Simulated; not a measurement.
# Yb2Zn2Sn2, HSE06: a self-consistent calculation at fixed positions

Program: an electronic-structure code (development build), plane waves with its own PAW datasets. The cell is strained, with displaced atoms. It was generated, and needn't be a real material.

## Input

Lengths are in Å, energies in eV and positions fractional. Keys for the starting density, mixing and convergence are left out.

```yaml
crystal:
  lattice:
    - [2.233783, 3.865585, 0.000929]
    - [-2.325263, 3.918401, 0.078098]
    - [-0.124094, 0.073371, 7.131679]
  atoms:
    - { symbol: Yb, position: [0.970428, 0.984169, 0.264273] }
    - { symbol: Yb, position: [0.07598, 0.944295, 0.705765] }
    - { symbol: Zn, position: [0.34039, 0.313922, 0.03631] }
    - { symbol: Zn, position: [0.641859, 0.745157, 0.532541] }
    - { symbol: Sn, position: [0.339815, 0.261151, 0.42495] }
    - { symbol: Sn, position: [0.701425, 0.565611, 0.969192] }
kpoints:
  mp_grid: { grid: [3, 3, 2], shift: [0, 0, 0] }
magnetization:
  spin_polarized: false
scf:
  occupations: { method: fermi_dirac, width: 0.018 }
hamiltonian:
  pseudopotentials: { kind: paw }
  xc: hse06
basis:
  ecutwfc: 420
```

## Result

The hybrid ran on the mesh above. Its free energy and density were then corrected to a 5×5×3 mesh, by adding the change that a PBE run showed between the two meshes.

- Free energy: -46282.0075 eV per cell, -7713.6679 eV per atom (its zero depends on the PAW datasets)
- Valence electrons: 100
- k-points at the start of the run: 10
- Spin: not polarised

Electrons near each atom are the smooth valence density's integral over a sphere (radii in Å: Yb 1.40, Zn 1.40, Sn 1.40). The spheres may overlap, only waves up to 11 Å⁻¹ are summed, and the values aren't ionic charges.

| Atom | Electrons |
|---|---|
| Yb 1 | 22.36 |
| Yb 2 | 22.24 |
| Zn 3 | 11.47 |
| Zn 4 | 11.70 |
| Sn 5 | 12.77 |
| Sn 6 | 12.50 |

Long-wave Fourier components of the smooth valence density, as its integral over the cell times exp(-iG·r), in electrons:

| h k l | d, Å | Re | Im |
|---|---|---|---|
| 0 0 1 | 7.128 | -6.98 | -4.31 |
| 0 1 0 | 3.971 | 22.7 | 3.11 |
| 1 0 0 | 3.893 | 15.7 | -4.69 |
| 1 1 0 | 3.891 | 15.0 | 0.55 |
| 0 0 2 | 3.564 | -2.24 | -2.90 |
| 0 1 1 | 3.529 | -30.3 | -9.33 |
| 1 0 -1 | 3.445 | -6.19 | 3.70 |
| 1 1 1 | 3.444 | 15.3 | 2.36 |
| 0 1 -1 | 3.412 | -4.26 | -4.94 |
| 1 0 1 | 3.390 | -0.68 | 2.39 |
| 1 1 -1 | 3.387 | -13.3 | -3.30 |
| 0 1 2 | 2.706 | -29.8 | -13.4 |
| 1 1 2 | 2.654 | -42.7 | -11.7 |
| 1 0 -2 | 2.654 | -36.6 | 10.3 |

This state isn't known to be the ground state.
